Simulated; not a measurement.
# BiS4Cd, r2SCAN: a self-consistent calculation at fixed positions

Program: an electronic-structure code (development build), plane waves with its own PAW datasets. The cell is a known structure type with other elements put in, at an estimated volume, with no exact symmetry. It was generated, and needn't be a real material.

## Input

Lengths are in Å, energies in eV and positions fractional. Keys for the starting density, mixing and convergence are left out.

```yaml
crystal:
  lattice:
    - [-0.01924586, -0.06352213, 4.33899935]
    - [5.84734602, -5.86400073, 2.22819397]
    - [5.84680523, 5.84421306, -2.27921953]
  atoms:
    - { symbol: Bi, position: [0.105903, 0.014557, 0.996908] }
    - { symbol: S, position: [0.416637, 0.025461, 0.321298] }
    - { symbol: S, position: [0.563149, 0.275067, 0.996171] }
    - { symbol: S, position: [0.132649, 0.003818, 0.703227] }
    - { symbol: S, position: [0.830013, 0.710318, 0.028401] }
    - { symbol: Cd, position: [0.664127, 0.463261, 0.478297] }
kpoints:
  mp_grid: { grid: [5, 2, 3], shift: [0.0, 0.0, 0.0] }
magnetization:
  spin_polarized: false
scf:
  occupations: { method: fermi_dirac, width: 0.0196 }
  lower_state_search: "off"
hamiltonian:
  pseudopotentials: { kind: paw }
  xc: r2scan
basis:
  ecutwfc: 500
```

## Result

- Free energy: -24294.6240 eV per cell, -4049.1040 eV per atom (its zero depends on the PAW datasets)
- Energy extrapolated to zero smearing: -24294.6112 eV per cell
- Valence electrons: 59
- k-points at the start of the run: 16
- Spin: not polarised

Electrons near each atom are the smooth valence density's integral over a sphere (radii in Å: Bi 1.40, S 1.32, Cd 1.40). The spheres may overlap, only waves up to 11 Å⁻¹ are summed, and the values aren't ionic charges.

| Atom | Electrons |
|---|---|
| Bi 1 | 12.53 |
| S 2 | 4.86 |
| S 3 | 4.91 |
| S 4 | 4.95 |
| S 5 | 4.82 |
| Cd 6 | 18.43 |

Long-wave Fourier components of the smooth valence density, as its integral over the cell times exp(-iG·r), in electrons:

| h k l | d, Å | Re | Im |
|---|---|---|---|
| 0 1 0 | 8.265 | 3.73 | -6.57 |
| 0 0 1 | 8.235 | 1.75 | -2.81 |
| 0 1 1 | 5.847 | 23.4 | 6.14 |
| 0 1 -1 | 5.821 | 23.7 | 0.00 |
| 0 2 0 | 4.132 | 24.4 | 3.19 |
| 0 0 2 | 4.118 | 26.9 | 4.39 |
| 1 1 -1 | 4.104 | -4.61 | 4.96 |
| 1 0 -1 | 4.079 | 11.4 | -19.4 |
| 1 1 0 | 4.055 | 15.5 | -18.1 |
| 1 0 0 | 4.026 | -2.59 | 7.42 |
| 0 2 1 | 3.700 | -12.9 | -9.29 |
| 0 1 2 | 3.692 | -8.60 | -6.62 |
| 0 2 -1 | 3.687 | -12.6 | -7.58 |
| 0 1 -2 | 3.679 | -13.8 | -1.43 |

This state isn't known to be the ground state.
